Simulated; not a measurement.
# Si2Co2Dy, a composed functional: a self-consistent calculation at fixed positions

Program: an electronic-structure code (development build), plane waves with its own PAW datasets. The cell matches entry 1541024 of the Crystallography Open Database, at 1.019 times its volume per atom.

## Input

Lengths are in Å, energies in eV and positions fractional. Keys for the starting density, mixing and convergence are left out.

```yaml
crystal:
  lattice:
    - [-1.98013742, 1.98013742, 4.90506602]
    - [1.98013742, -1.98013742, 4.90506602]
    - [1.98013742, 1.98013742, -4.90506602]
  atoms:
    - { symbol: Si, position: [0.38, 0.38, 0.0] }
    - { symbol: Si, position: [0.62, 0.62, 0.0] }
    - { symbol: Co, position: [0.75, 0.25, 0.5] }
    - { symbol: Co, position: [0.25, 0.75, 0.5] }
    - { symbol: Dy, position: [0.0, 0.0, 0.0] }
kpoints:
  mp_grid: { grid: [5, 5, 6], shift: [0.0, 0.0, 0.0] }
magnetization:
  spin_polarized: false
scf:
  occupations: { method: fermi_dirac }
  lower_state_search: "off"
hamiltonian:
  pseudopotentials: { kind: paw }
  xc:
    exchange: { pbe: { weight: 1.0, kappa: 0.533, mu: 0.125 } }
    correlation: pbe
basis:
  ecutwfc: 420
```

## Result

- Free energy: -21893.5378 eV per cell, -4378.7076 eV per atom (its zero depends on the PAW datasets)
- Energy extrapolated to zero smearing: -21893.1248 eV per cell
- Valence electrons: 62
- k-points at the start of the run: 48
- Spin: not polarised

Electrons near each atom are the smooth valence density's integral over a sphere (radii in Å: Si 1.40, Co 1.39, Dy 1.40). The spheres may overlap, only waves up to 11 Å⁻¹ are summed, and the values aren't ionic charges.

| Atom | Electrons |
|---|---|
| Si 1 | 3.71 |
| Si 2 | 3.71 |
| Co 3 | 16.85 |
| Co 4 | 16.85 |
| Dy 5 | 17.92 |

Long-wave Fourier components of the smooth valence density, as its integral over the cell times exp(-iG·r), in electrons:

| h k l | d, Å | Re | Im |
|---|---|---|---|
| 1 1 -1 | 4.905 | -13.4 | 0.00 |
| 0 1 0 | 3.672 | 11.9 | 0.00 |
| 0 1 -1 | 3.672 | 11.9 | 0.00 |
| 1 0 0 | 3.672 | 11.9 | 0.00 |
| 1 0 -1 | 3.672 | 11.9 | 0.00 |
| 0 0 1 | 2.800 | -10.6 | 0.00 |
| 1 -1 0 | 2.800 | -10.6 | 0.00 |
| 1 2 -2 | 2.522 | 11.7 | 0.00 |
| 1 2 -1 | 2.522 | 11.7 | 0.00 |
| 2 1 -2 | 2.522 | 11.7 | 0.00 |
| 2 1 -1 | 2.522 | 11.7 | 0.00 |
| 2 2 -2 | 2.453 | 31.9 | 0.00 |
| 0 2 -1 | 2.432 | 32.8 | 0.00 |
| 1 1 0 | 2.432 | 32.8 | 0.00 |

This state isn't known to be the ground state.
